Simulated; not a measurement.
# Ag2Cd4As2Se8, r2SCAN: a self-consistent calculation at fixed positions

Program: an electronic-structure code (development build), plane waves with its own PAW datasets. The cell is a slab in vacuum. It was generated, and needn't be a real material.

## Input

Lengths are in Å, energies in eV and positions fractional. Keys for the starting density, mixing and convergence are left out.

```yaml
crystal:
  lattice:
    - [6.683635, 0.0, 0.0]
    - [0.009659, 8.243689, 0.0]
    - [0.0, 0.0, 18.107312]
  atoms:
    - { symbol: Ag, position: [0.510219, 0.994446, 0.138091] }
    - { symbol: Ag, position: [0.034116, 0.507091, 0.25397] }
    - { symbol: Cd, position: [0.500944, 0.254777, 0.333798] }
    - { symbol: Cd, position: [0.026499, 0.272718, 0.079997] }
    - { symbol: Cd, position: [0.52439, 0.723025, 0.319315] }
    - { symbol: Cd, position: [0.999681, 0.77029, 0.076154] }
    - { symbol: As, position: [0.543886, 0.514147, 0.114047] }
    - { symbol: As, position: [0.013138, 0.037409, 0.267989] }
    - { symbol: Se, position: [0.386671, 0.262236, 0.07798] }
    - { symbol: Se, position: [0.894621, 0.257729, 0.303531] }
    - { symbol: Se, position: [0.416661, 0.719552, 0.053353] }
    - { symbol: Se, position: [0.882803, 0.786968, 0.33161] }
    - { symbol: Se, position: [0.347138, 0.006892, 0.247732] }
    - { symbol: Se, position: [0.855714, 0.494381, 0.121712] }
    - { symbol: Se, position: [0.415106, 0.499465, 0.25224] }
    - { symbol: Se, position: [0.904777, 0.984615, 0.127457] }
kpoints:
  mp_grid: { grid: [3, 3, 1], shift: [0.5, 0.0, 0.0] }
magnetization:
  spin_polarized: false
scf:
  occupations: { method: fermi_dirac, width: 0.1394 }
  lower_state_search: "off"
hamiltonian:
  pseudopotentials: { kind: paw }
  xc: r2scan
basis:
  ecutwfc: 500
```

## Result

- Free energy: -101830.2159 eV per cell, -6364.3885 eV per atom (its zero depends on the PAW datasets)
- Energy extrapolated to zero smearing: -101830.0949 eV per cell
- Valence electrons: 276
- k-points at the start of the run: 5
- Spin: not polarised

Electrons near each atom are the smooth valence density's integral over a sphere (radii in Å: Ag 1.40, Cd 1.40, As 1.40, Se 1.40). The spheres may overlap, only waves up to 11 Å⁻¹ are summed, and the values aren't ionic charges.

| Atom | Electrons |
|---|---|
| Ag 1 | 18.21 |
| Ag 2 | 18.10 |
| Cd 3 | 18.66 |
| Cd 4 | 18.94 |
| Cd 5 | 18.83 |
| Cd 6 | 19.05 |
| As 7 | 14.59 |
| As 8 | 14.45 |
| Se 9 | 15.18 |
| Se 10 | 15.43 |
| Se 11 | 15.17 |
| Se 12 | 15.03 |
| Se 13 | 15.36 |
| Se 14 | 15.61 |
| Se 15 | 15.24 |
| Se 16 | 15.52 |

Long-wave Fourier components of the smooth valence density, as its integral over the cell times exp(-iG·r), in electrons:

| h k l | d, Å | Re | Im |
|---|---|---|---|
| 0 0 1 | 18.107 | 76.0 | -206 |
| 0 0 2 | 9.054 | -63.1 | -58.3 |
| 0 1 0 | 8.244 | -5.62 | -1.16 |
| 0 1 1 | 7.503 | -8.25 | 4.74 |
| 0 1 -1 | 7.503 | 0.85 | 0.42 |
| 1 0 0 | 6.684 | -1.30 | 2.13 |
| 1 0 1 | 6.270 | 13.3 | -7.92 |
| 1 0 -1 | 6.270 | 4.91 | -10.8 |
| 0 1 2 | 6.095 | -4.33 | 8.24 |
| 0 1 -2 | 6.095 | -1.64 | 8.18 |
| 0 0 3 | 6.036 | 37.9 | -31.2 |
| 1 0 2 | 5.377 | -4.62 | -14.4 |
| 1 0 -2 | 5.377 | 7.94 | 10.7 |
| 1 1 0 | 5.195 | -2.21 | -7.58 |

This state isn't known to be the ground state.
